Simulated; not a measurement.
# Si2ErPd2, PBE with spin-orbit coupling: a self-consistent calculation at fixed positions

Program: an electronic-structure code (development build), plane waves with its own PAW datasets. The cell is strained, with displaced atoms. It was generated, and needn't be a real material.

## Input

Lengths are in Å, energies in eV and positions fractional. Keys for the starting density, mixing and convergence are left out.

```yaml
crystal:
  lattice:
    - [0.003882, 4.083324, 0.002632]
    - [4.099563, 0.003882, -0.010707]
    - [2.064679, 2.040418, -4.933039]
  atoms:
    - { symbol: Si, position: [0.489949, 0.424238, 0.188398] }
    - { symbol: Si, position: [0.653671, 0.613314, 0.773268] }
    - { symbol: Er, position: [0.98794, 0.097344, 0.969402], spin: 3, spin_axis: [0.00095, 1.0, 0.00064] }
    - { symbol: Pd, position: [0.789818, 0.232588, 0.496325], spin: 1, spin_axis: [0.00095, 1.0, 0.00064] }
    - { symbol: Pd, position: [0.194878, 0.737333, 0.509898], spin: 1, spin_axis: [0.00095, 1.0, 0.00064] }
kpoints:
  mp_grid: { grid: [5, 5, 4], shift: [0.5, 0.0, 0.5] }
magnetization:
  noncollinear: true
  spin_orbit: true
scf:
  occupations: { method: fermi_dirac }
hamiltonian:
  pseudopotentials: { kind: paw_fr }
  xc: pbe
basis:
  ecutwfc: 420
```

## Result

- Free energy: -27325.0822 eV per cell, -5465.0164 eV per atom (its zero depends on the PAW datasets)
- Energy extrapolated to zero smearing: -27324.9991 eV per cell
- Valence electrons: 66
- k-points at the start of the run: 100
- Spin: spinor wavefunctions
- Total spin moment of the cell: about (0.0, 0.8, 2.1) μB

Electrons near each atom are the smooth valence density's integral over a sphere (radii in Å: Si 1.40, Er 1.40, Pd 1.40). The spheres may overlap, only waves up to 11 Å⁻¹ are summed, and the values aren't ionic charges. The spin moments are the program's own, under a smooth weight round each atom that overlaps its neighbours', so an atom can show some of a neighbour's spin and they needn't add up to the total.

| Atom | Electrons | Spin moment (x, y, z), μB |
|---|---|---|
| Si 1 | 3.85 | 0.00, 0.00, 0.00 |
| Si 2 | 4.34 | 0.00, 0.00, 0.00 |
| Er 3 | 20.07 | -0.01, 0.82, 2.04 |
| Pd 4 | 17.58 | 0.00, 0.00, 0.00 |
| Pd 5 | 17.65 | 0.00, 0.00, 0.01 |

Long-wave Fourier components of the smooth valence density, as the integral over the cell of the density times exp(-iG·r), in electrons:

| h k l | d, Å | Re | Im |
|---|---|---|---|
| 0 0 1 | 4.929 | -10.9 | 4.29 |
| 0 1 1 | 3.792 | 10.7 | -6.89 |
| 0 1 0 | 3.778 | 10.8 | -9.11 |
| 1 0 0 | 3.774 | 21.6 | 3.10 |
| 1 0 1 | 3.771 | 6.56 | 5.06 |
| 1 1 1 | 2.896 | -6.73 | -8.39 |
| 1 -1 0 | 2.890 | -8.80 | 9.24 |
| 0 1 2 | 2.571 | 15.1 | -2.75 |
| 1 0 -1 | 2.562 | 6.18 | -2.09 |
| 1 0 2 | 2.558 | 16.2 | 5.63 |
| 0 1 -1 | 2.557 | 9.77 | -9.29 |
| 1 1 2 | 2.500 | 31.8 | 0.08 |
| 1 -1 -1 | 2.498 | 29.8 | 5.33 |
| 1 1 0 | 2.494 | 29.9 | -4.00 |

This state isn't known to be the ground state. An open f shell has many self-consistent states, and a run often ends in a higher one.
